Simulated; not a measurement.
# BaTiO3, PBE: a self-consistent calculation at fixed positions

Program: an electronic-structure code (development build), plane waves with its own PAW datasets. The cell is strained, with displaced atoms. It was generated, and needn't be a real material.

## Input

Lengths are in Å, energies in eV and positions fractional. Keys for the starting density, mixing and convergence are left out.

```yaml
crystal:
  lattice:
    - [3.979073, -0.004144, -0.002317]
    - [-0.004144, 3.972663, 0.009127]
    - [-0.002317, 0.009127, 3.967517]
  atoms:
    - { symbol: Ba, position: [0.507813, 0.472992, 0.498788] }
    - { symbol: Ti, position: [0.00648, 0.994662, 0.008829] }
    - { symbol: O, position: [0.484217, 0.99637, 0.99713] }
    - { symbol: O, position: [0.99739, 0.494586, 0.978697] }
    - { symbol: O, position: [0.978016, 0.007146, 0.486217] }
kpoints:
  mp_grid: { grid: [5, 5, 5], shift: [0.5, 0.0, 0.5] }
magnetization:
  spin_polarized: false
scf:
  occupations: { method: fermi_dirac }
  lower_state_search: "off"
hamiltonian:
  pseudopotentials: { kind: paw }
  xc: pbe
basis:
  ecutwfc: 420
```

## Result

- Free energy: -10159.4776 eV per cell, -2031.8955 eV per atom (its zero depends on the PAW datasets)
- Energy extrapolated to zero smearing: -10159.4776 eV per cell
- Valence electrons: 40
- k-points at the start of the run: 63
- Spin: not polarised

Electrons near each atom are the smooth valence density's integral over a sphere (radii in Å: Ba 1.40, Ti 1.40, O 0.95). The spheres may overlap, only waves up to 11 Å⁻¹ are summed, and the values aren't ionic charges.

| Atom | Electrons |
|---|---|
| Ba 1 | 7.47 |
| Ti 2 | 11.88 |
| O 3 | 5.72 |
| O 4 | 5.72 |
| O 5 | 5.73 |

Long-wave Fourier components of the smooth valence density, as its integral over the cell times exp(-iG·r), in electrons:

| h k l | d, Å | Re | Im |
|---|---|---|---|
| 1 0 0 | 3.979 | 8.50 | 0.18 |
| 0 1 0 | 3.973 | 8.57 | -0.89 |
| 0 0 1 | 3.967 | 8.48 | -0.20 |
| 1 -1 0 | 2.814 | 5.36 | -0.64 |
| 0 1 1 | 2.814 | 5.51 | -0.36 |
| 1 0 -1 | 2.811 | 5.48 | -1.15 |
| 1 1 0 | 2.808 | 5.48 | -0.05 |
| 1 0 1 | 2.808 | 5.55 | -1.63 |
| 0 1 -1 | 2.801 | 5.46 | 2.12 |
| 1 -1 -1 | 2.300 | -6.88 | 0.27 |
| 1 1 1 | 2.295 | -6.80 | -2.42 |
| 1 -1 1 | 2.291 | -6.78 | -2.12 |
| 1 1 -1 | 2.290 | -6.90 | -0.02 |
| 2 0 0 | 1.990 | 14.5 | 1.07 |

This state isn't known to be the ground state.
